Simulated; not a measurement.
# Al2Cu2, a composed functional: a self-consistent calculation at fixed positions

Program: an electronic-structure code (development build), plane waves with its own PAW datasets. The cell is a known structure type with other elements put in, at an estimated volume. It was generated, and needn't be a real material.

## Input

Lengths are in Å, energies in eV and positions fractional. Keys for the starting density, mixing and convergence are left out.

```yaml
crystal:
  lattice:
    - [2.754096, 0.0, 0.0]
    - [-1.377048, 2.38513, 0.0]
    - [-1.377048, 0.795043, 8.294676]
  atoms:
    - { symbol: Al, position: [0.37457, 0.62543, 0.12371] }
    - { symbol: Al, position: [0.62543, 0.37457, 0.87629] }
    - { symbol: Cu, position: [0.8782, 0.1218, 0.6346], spin: 1.0 }
    - { symbol: Cu, position: [0.1218, 0.8782, 0.3654], spin: 1.0 }
kpoints:
  mp_grid: { grid: [5, 5, 1], shift: [0, 0, 0] }
magnetization:
  spin_polarized: true
scf:
  occupations: { method: fermi_dirac }
hamiltonian:
  pseudopotentials: { kind: paw }
  xc: { preset: r2scan0, exx: 0.138 }
basis:
  ecutwfc: 500
```

## Result

The hybrid ran on the mesh above. Its free energy and density were then corrected to a 7×7×2 mesh, by adding the change that an r2SCAN run showed between the two meshes.

- Free energy: -14340.5797 eV per cell, -3585.1449 eV per atom (its zero depends on the PAW datasets)
- Valence electrons: 44
- k-points at the start of the run: 9
- Spin: collinear, with every site's spin moment under 0.01 μB

Electrons near each atom are the smooth valence density's integral over a sphere (radii in Å: Al 1.40, Cu 1.40). The spheres may overlap, only waves up to 11 Å⁻¹ are summed, and the values aren't ionic charges.

| Atom | Electrons |
|---|---|
| Al 1 | 2.52 |
| Al 2 | 2.52 |
| Cu 3 | 18.59 |
| Cu 4 | 18.59 |

Long-wave Fourier components of the smooth valence density, as its integral over the cell times exp(-iG·r), in electrons:

| h k l | d, Å | Re | Im |
|---|---|---|---|
| 0 0 1 | 8.295 | -20.7 | 0.00 |
| 0 0 2 | 4.147 | -3.90 | 0.00 |
| 0 0 3 | 2.765 | 22.7 | 0.00 |
| 1 0 0 | 2.374 | 18.5 | 0.00 |
| 1 -1 -1 | 2.374 | 18.5 | 0.00 |
| 0 1 0 | 2.374 | 18.5 | 0.00 |
| 1 0 -1 | 2.342 | 1.05 | 0.00 |
| 1 -1 0 | 2.342 | 1.05 | 0.00 |
| 0 1 1 | 2.342 | 1.05 | 0.00 |
| 1 0 1 | 2.227 | -24.5 | 0.00 |
| 1 -1 -2 | 2.227 | -24.5 | 0.00 |
| 0 1 -1 | 2.227 | -24.5 | 0.00 |
| 1 0 -2 | 2.151 | -18.8 | 0.00 |
| 1 -1 1 | 2.151 | -18.8 | 0.00 |

This state isn't known to be the ground state.
